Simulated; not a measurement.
# SnAs2S6K2, r2SCAN: a self-consistent calculation at fixed positions

Program: an electronic-structure code (development build), plane waves with its own PAW datasets. The cell is a slab in vacuum. It was generated, and needn't be a real material.

## Input

Lengths are in Å, energies in eV and positions fractional. Keys for the starting density, mixing and convergence are left out.

```yaml
crystal:
  lattice:
    - [6.567248, 0.0, 0.0]
    - [3.558975, -5.933006, 0.0]
    - [0.0, 0.0, 23.16877858]
  atoms:
    - { symbol: Sn, position: [0.956943, 0.034271, 0.38983014] }
    - { symbol: As, position: [0.319809, 0.352554, 0.41051345] }
    - { symbol: As, position: [0.662995, 0.649278, 0.36687303] }
    - { symbol: S, position: [0.163492, 0.181087, 0.46326194] }
    - { symbol: S, position: [0.114361, 0.691056, 0.4709475] }
    - { symbol: S, position: [0.663002, 0.230174, 0.45448605] }
    - { symbol: S, position: [0.73088, 0.96026, 0.6277589] }
    - { symbol: S, position: [0.858722, 0.380447, 0.63144684] }
    - { symbol: S, position: [0.330538, 0.830834, 0.63312697] }
    - { symbol: K, position: [0.312272, 0.39736, 0.57901061] }
    - { symbol: K, position: [0.666831, 0.684754, 0.50978911] }
kpoints:
  mp_grid: { grid: [3, 3, 1], shift: [0.5, 0.0, 0.0] }
magnetization:
  spin_polarized: false
scf:
  occupations: { method: gaussian, width: 0.0803 }
  lower_state_search: "off"
hamiltonian:
  pseudopotentials: { kind: paw }
  xc: r2scan
efield:
  axis: 3
  dipole_correction: true
  amplitude: -0.215
basis:
  ecutwfc: 500
```

## Result

- Free energy: -24282.9372 eV per cell, -2207.5397 eV per atom (its zero depends on the PAW datasets)
- Energy extrapolated to zero smearing: -24282.8938 eV per cell
- Valence electrons: 98
- k-points at the start of the run: 5
- Spin: not polarised

Electrons near each atom are the smooth valence density's integral over a sphere (radii in Å: Sn 1.40, As 1.40, S 1.32, K 1.40). The spheres may overlap, only waves up to 11 Å⁻¹ are summed, and the values aren't ionic charges.

| Atom | Electrons |
|---|---|
| Sn 1 | 12.19 |
| As 2 | 14.05 |
| As 3 | 13.47 |
| S 4 | 5.27 |
| S 5 | 5.20 |
| S 6 | 5.51 |
| S 7 | 4.80 |
| S 8 | 4.80 |
| S 9 | 4.77 |
| K 10 | 7.83 |
| K 11 | 7.83 |

Long-wave Fourier components of the smooth valence density, as its integral over the cell times exp(-iG·r), in electrons:

| h k l | d, Å | Re | Im |
|---|---|---|---|
| 0 0 1 | 23.169 | -79.1 | -14.0 |
| 0 0 2 | 11.584 | 34.2 | 23.0 |
| 0 0 3 | 7.723 | 10.7 | -23.9 |
| 0 1 0 | 5.933 | -8.72 | -2.54 |
| 1 1 0 | 5.857 | -1.89 | 0.30 |
| 0 0 4 | 5.792 | -33.3 | 16.8 |
| 0 1 1 | 5.747 | 7.24 | 5.73 |
| 0 1 -1 | 5.747 | 8.62 | 1.75 |
| 1 1 1 | 5.679 | 0.92 | -4.42 |
| 1 1 -1 | 5.679 | 3.67 | -1.54 |
| 1 0 0 | 5.632 | -3.80 | 3.17 |
| 1 0 1 | 5.472 | 6.33 | -1.20 |
| 1 0 -1 | 5.472 | -0.28 | 0.99 |
| 0 1 2 | 5.281 | -2.60 | -6.81 |

This state isn't known to be the ground state.
